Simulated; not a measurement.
# Ge2Ba2Al2H2, r2SCAN: a self-consistent calculation at fixed positions

Program: an electronic-structure code (development build), plane waves with its own PAW datasets. The cell is a crystal's, with a point defect. It was generated, and needn't be a real material.

## Input

Lengths are in Å, energies in eV and positions fractional. Keys for the starting density, mixing and convergence are left out.

```yaml
crystal:
  lattice:
    - [6.835764, 3.992307, 0.1424]
    - [-2.115312, 3.709504, -0.059289]
    - [0.121066, -0.012292, 4.926664]
  atoms:
    - { symbol: Ge, position: [0.027704, 0.985089, 0.97649] }
    - { symbol: Ba, position: [0.515134, 0.53887, 0.966415] }
    - { symbol: Al, position: [0.321088, 0.002623, 0.537933] }
    - { symbol: Al, position: [0.849866, 0.520065, 0.469394] }
    - { symbol: Ge, position: [0.156807, 0.486442, 0.481796] }
    - { symbol: Ba, position: [0.63424, 0.021551, 0.47634] }
    - { symbol: H, position: [0.353227, 0.026635, 0.877539] }
    - { symbol: H, position: [0.839792, 0.50414, 0.901034] }
kpoints:
  mp_grid: { grid: [3, 4, 4], shift: [0.0, 0.5, 0.5] }
magnetization:
  spin_polarized: false
scf:
  occupations: { method: fermi_dirac }
  lower_state_search: "off"
hamiltonian:
  pseudopotentials: { kind: paw }
  xc: r2scan
basis:
  ecutwfc: 500
```

## Result

- Free energy: -21641.8176 eV per cell, -2705.2272 eV per atom (its zero depends on the PAW datasets)
- Energy extrapolated to zero smearing: -21641.7610 eV per cell
- Valence electrons: 56
- k-points at the start of the run: 24
- Spin: not polarised

Electrons near each atom are the smooth valence density's integral over a sphere (radii in Å: Ge 1.40, Ba 1.40, Al 1.40, H 0.66). The spheres may overlap, only waves up to 11 Å⁻¹ are summed, and the values aren't ionic charges.

| Atom | Electrons |
|---|---|
| Ge 1 | 12.38 |
| Ba 2 | 7.48 |
| Al 3 | 2.43 |
| Al 4 | 2.13 |
| Ge 5 | 12.94 |
| Ba 6 | 7.77 |
| H 7 | 0.68 |
| H 8 | 0.56 |

Long-wave Fourier components of the smooth valence density, as the integral over the cell of the density times exp(-iG·r), in electrons:

| h k l | d, Å | Re | Im |
|---|---|---|---|
| 1 0 0 | 7.911 | 6.70 | -6.38 |
| 0 0 1 | 4.923 | -2.25 | 1.94 |
| 0 1 0 | 4.269 | 0.00 | 0.72 |
| 1 0 1 | 4.253 | 3.19 | 3.98 |
| 1 0 -1 | 4.110 | 2.75 | 4.14 |
| 2 0 0 | 3.956 | 8.67 | -16.4 |
| 1 1 0 | 3.774 | 3.61 | 7.06 |
| 1 -1 0 | 3.739 | 4.55 | 7.22 |
| 0 1 -1 | 3.272 | 12.7 | 1.44 |
| 0 1 1 | 3.180 | 12.0 | 4.64 |
| 2 0 1 | 3.143 | 15.2 | 11.0 |
| 1 -1 1 | 3.042 | 22.1 | -10.3 |
| 2 0 -1 | 3.027 | 18.2 | 6.33 |
| 1 1 -1 | 3.006 | 18.0 | -14.6 |

This state isn't known to be the ground state.
